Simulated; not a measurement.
# Ni2TiGa, a composed functional: a self-consistent calculation at fixed positions

Program: an electronic-structure code (development build), plane waves with its own PAW datasets. The cell is a known structure type with other elements put in, at an estimated volume. It was generated, and needn't be a real material.

## Input

Lengths are in Å, energies in eV and positions fractional. Keys for the starting density, mixing and convergence are left out.

```yaml
crystal:
  lattice:
    - [0.0, 2.866585, 2.866585]
    - [2.866585, 0.0, 2.866585]
    - [2.866585, 2.866585, 0.0]
  atoms:
    - { symbol: Ni, position: [0.25, 0.25, 0.25] }
    - { symbol: Ni, position: [0.75, 0.75, 0.75] }
    - { symbol: Ti, position: [0.5, 0.5, 0.5] }
    - { symbol: Ga, position: [0.0, 0.0, 0.0] }
kpoints:
  mp_grid: { grid: [5, 5, 5], shift: [0.0, 0.0, 0.0] }
magnetization:
  spin_polarized: false
scf:
  occupations: { method: tetrahedron }
  lower_state_search: "off"
hamiltonian:
  pseudopotentials: { kind: paw }
  xc:
    exchange: { pbe: { weight: 1.0, kappa: 1.046, mu: 0.2539 } }
    correlation: pbesol
basis:
  ecutwfc: 420
```

## Result

- Free energy: -18047.3084 eV per cell, -4511.8271 eV per atom (its zero depends on the PAW datasets)
- Valence electrons: 61
- k-points at the start of the run: 10
- Spin: not polarised

Electrons near each atom are the smooth valence density's integral over a sphere (radii in Å: Ni 1.38, Ti 1.40, Ga 1.40). The spheres may overlap, only waves up to 11 Å⁻¹ are summed, and the values aren't ionic charges.

| Atom | Electrons |
|---|---|
| Ni 1 | 18.03 |
| Ni 2 | 18.03 |
| Ti 3 | 11.21 |
| Ga 4 | 12.59 |

Long-wave Fourier components of the smooth valence density, as its integral over the cell times exp(-iG·r), in electrons:

| h k l | d, Å | Re | Im |
|---|---|---|---|
| 0 0 1 | 3.310 | 1.71 | 0.00 |
| 0 1 0 | 3.310 | 1.71 | 0.00 |
| 1 0 0 | 3.310 | 1.71 | 0.00 |
| 1 1 1 | 3.310 | 1.71 | 0.00 |
| 0 1 1 | 2.867 | -10.8 | 0.00 |
| 1 0 1 | 2.867 | -10.8 | 0.00 |
| 1 1 0 | 2.867 | -10.8 | 0.00 |
| 0 1 -1 | 2.027 | 33.0 | 0.00 |
| 1 0 -1 | 2.027 | 33.0 | 0.00 |
| 1 1 2 | 2.027 | 33.0 | 0.00 |
| 1 2 1 | 2.027 | 33.0 | 0.00 |
| 1 -1 0 | 2.027 | 33.0 | 0.00 |
| 2 1 1 | 2.027 | 33.0 | 0.00 |
| 0 1 2 | 1.729 | 2.23 | 0.00 |

This state isn't known to be the ground state.
